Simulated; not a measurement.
# P2Hf2Se2, RPBE: a self-consistent calculation at fixed positions

Program: an electronic-structure code (development build), plane waves with its own PAW datasets. The cell is a known structure type with other elements put in, then strained and with its atoms displaced. It was generated, and needn't be a real material.

## Input

Lengths are in Å, energies in eV and positions fractional. Keys for the starting density, mixing and convergence are left out.

```yaml
crystal:
  lattice:
    - [3.691115, 0.011679, -0.022141]
    - [0.011679, 3.640226, -0.189349]
    - [-0.048697, -0.416463, 8.206489]
  atoms:
    - { symbol: P, position: [0.994729, 0.017909, 0.019667] }
    - { symbol: P, position: [0.528257, 0.50082, 0.002371] }
    - { symbol: Hf, position: [0.015307, 0.543627, 0.271303] }
    - { symbol: Hf, position: [0.470603, 0.028382, 0.709329] }
    - { symbol: Se, position: [0.972086, 0.486728, 0.612619] }
    - { symbol: Se, position: [0.527865, 0.042636, 0.380515] }
kpoints:
  mp_grid: { grid: [5, 5, 3], shift: [0.0, 0.0, 0.0] }
magnetization:
  spin_polarized: false
scf:
  occupations: { method: fermi_dirac, width: 0.0257 }
  lower_state_search: "off"
hamiltonian:
  pseudopotentials: { kind: paw }
  xc: rpbe
basis:
  ecutwfc: 420
```

## Result

- Free energy: -43939.8035 eV per cell, -7323.3006 eV per atom (its zero depends on the PAW datasets)
- Energy extrapolated to zero smearing: -43939.7996 eV per cell
- Valence electrons: 94
- k-points at the start of the run: 38
- Spin: not polarised

Electrons near each atom are the smooth valence density's integral over a sphere (radii in Å: P 1.39, Hf 1.40, Se 1.40). The spheres may overlap, only waves up to 11 Å⁻¹ are summed, and the values aren't ionic charges.

| Atom | Electrons |
|---|---|
| P 1 | 4.56 |
| P 2 | 4.53 |
| Hf 3 | 23.99 |
| Hf 4 | 23.95 |
| Se 5 | 15.34 |
| Se 6 | 15.34 |

Long-wave Fourier components of the smooth valence density, as its integral over the cell times exp(-iG·r), in electrons:

| h k l | d, Å | Re | Im |
|---|---|---|---|
| 0 0 1 | 8.173 | -23.1 | -1.67 |
| 0 0 2 | 4.087 | -29.0 | -5.29 |
| 1 0 0 | 3.691 | 0.32 | -0.69 |
| 0 1 0 | 3.626 | 0.00 | -2.69 |
| 0 1 -1 | 3.448 | -8.49 | -17.3 |
| 1 0 -1 | 3.378 | 0.23 | 19.5 |
| 1 0 1 | 3.349 | 3.46 | -22.4 |
| 0 1 1 | 3.195 | 4.89 | 22.2 |
| 0 1 -2 | 2.862 | 1.04 | -10.2 |
| 1 0 -2 | 2.755 | 0.20 | 13.1 |
| 0 0 3 | 2.724 | 32.0 | 3.48 |
| 1 0 2 | 2.724 | -1.91 | -3.40 |
| 1 1 0 | 2.594 | -46.1 | 6.94 |
| 0 1 2 | 2.584 | -0.53 | 5.31 |

This state isn't known to be the ground state.
